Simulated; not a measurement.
# H6Cs2Be2, r2SCAN: a self-consistent calculation at fixed positions

Program: an electronic-structure code (development build), plane waves with its own PAW datasets. The cell is strained, with displaced atoms. It was generated, and needn't be a real material.

## Input

Lengths are in Å, energies in eV and positions fractional. Keys for the starting density, mixing and convergence are left out.

```yaml
crystal:
  lattice:
    - [5.131705, -0.006003, -0.033378]
    - [-0.006991, 5.918691, 0.043774]
    - [-2.485757, 0.057882, 7.495601]
  atoms:
    - { symbol: H, position: [0.902643, 0.259219, 0.635267] }
    - { symbol: H, position: [0.114466, 0.754934, 0.362947] }
    - { symbol: Cs, position: [0.186631, 0.755088, 0.763068] }
    - { symbol: Cs, position: [0.835891, 0.248755, 0.244508] }
    - { symbol: H, position: [0.671058, 0.441883, 0.826427] }
    - { symbol: H, position: [0.295516, 0.947507, 0.163494] }
    - { symbol: H, position: [0.294339, 0.553288, 0.179234] }
    - { symbol: H, position: [0.699562, 0.046918, 0.832309] }
    - { symbol: Be, position: [0.769389, 0.256047, 0.763559] }
    - { symbol: Be, position: [0.228287, 0.754084, 0.232948] }
kpoints:
  mp_grid: { grid: [4, 3, 3], shift: [0.5, 0.0, 0.5] }
magnetization:
  spin_polarized: false
scf:
  occupations: { method: cold, width: 0.0133 }
  lower_state_search: "off"
hamiltonian:
  pseudopotentials: { kind: paw }
  xc: r2scan
basis:
  ecutwfc: 500
```

## Result

- Free energy: -11655.8051 eV per cell, -1165.5805 eV per atom (its zero depends on the PAW datasets)
- Energy extrapolated to zero smearing: -11655.8051 eV per cell
- Valence electrons: 28
- k-points at the start of the run: 18
- Spin: not polarised

Electrons near each atom are the smooth valence density's integral over a sphere (radii in Å: H 0.66, Cs 1.40, Be 1.31). The spheres may overlap, only waves up to 11 Å⁻¹ are summed, and the values aren't ionic charges.

| Atom | Electrons |
|---|---|
| H 1 | 0.71 |
| H 2 | 0.73 |
| Cs 3 | 6.68 |
| Cs 4 | 6.68 |
| H 5 | 0.72 |
| H 6 | 0.72 |
| H 7 | 0.73 |
| H 8 | 0.70 |
| Be 9 | 2.25 |
| Be 10 | 2.44 |

Long-wave Fourier components of the smooth valence density, as its integral over the cell times exp(-iG·r), in electrons:

| h k l | d, Å | Re | Im |
|---|---|---|---|
| 0 0 1 | 7.479 | 1.80 | -0.03 |
| 0 1 0 | 5.918 | 0.24 | 0.03 |
| 1 0 0 | 4.860 | 5.64 | -0.56 |
| 1 0 -1 | 4.848 | -4.82 | 0.63 |
| 0 1 1 | 4.675 | -5.88 | 0.33 |
| 0 1 -1 | 4.608 | 6.14 | 0.24 |
| 1 -1 -1 | 3.763 | -3.48 | -0.09 |
| 1 1 0 | 3.761 | 12.0 | -0.63 |
| 1 -1 0 | 3.752 | -11.5 | 0.38 |
| 0 0 2 | 3.739 | -12.6 | 0.38 |
| 1 1 -1 | 3.737 | 3.23 | -0.09 |
| 1 0 1 | 3.584 | 0.24 | -0.87 |
| 1 0 -2 | 3.568 | -2.17 | 0.41 |
| 0 1 2 | 3.182 | -1.25 | 0.07 |

This state isn't known to be the ground state.
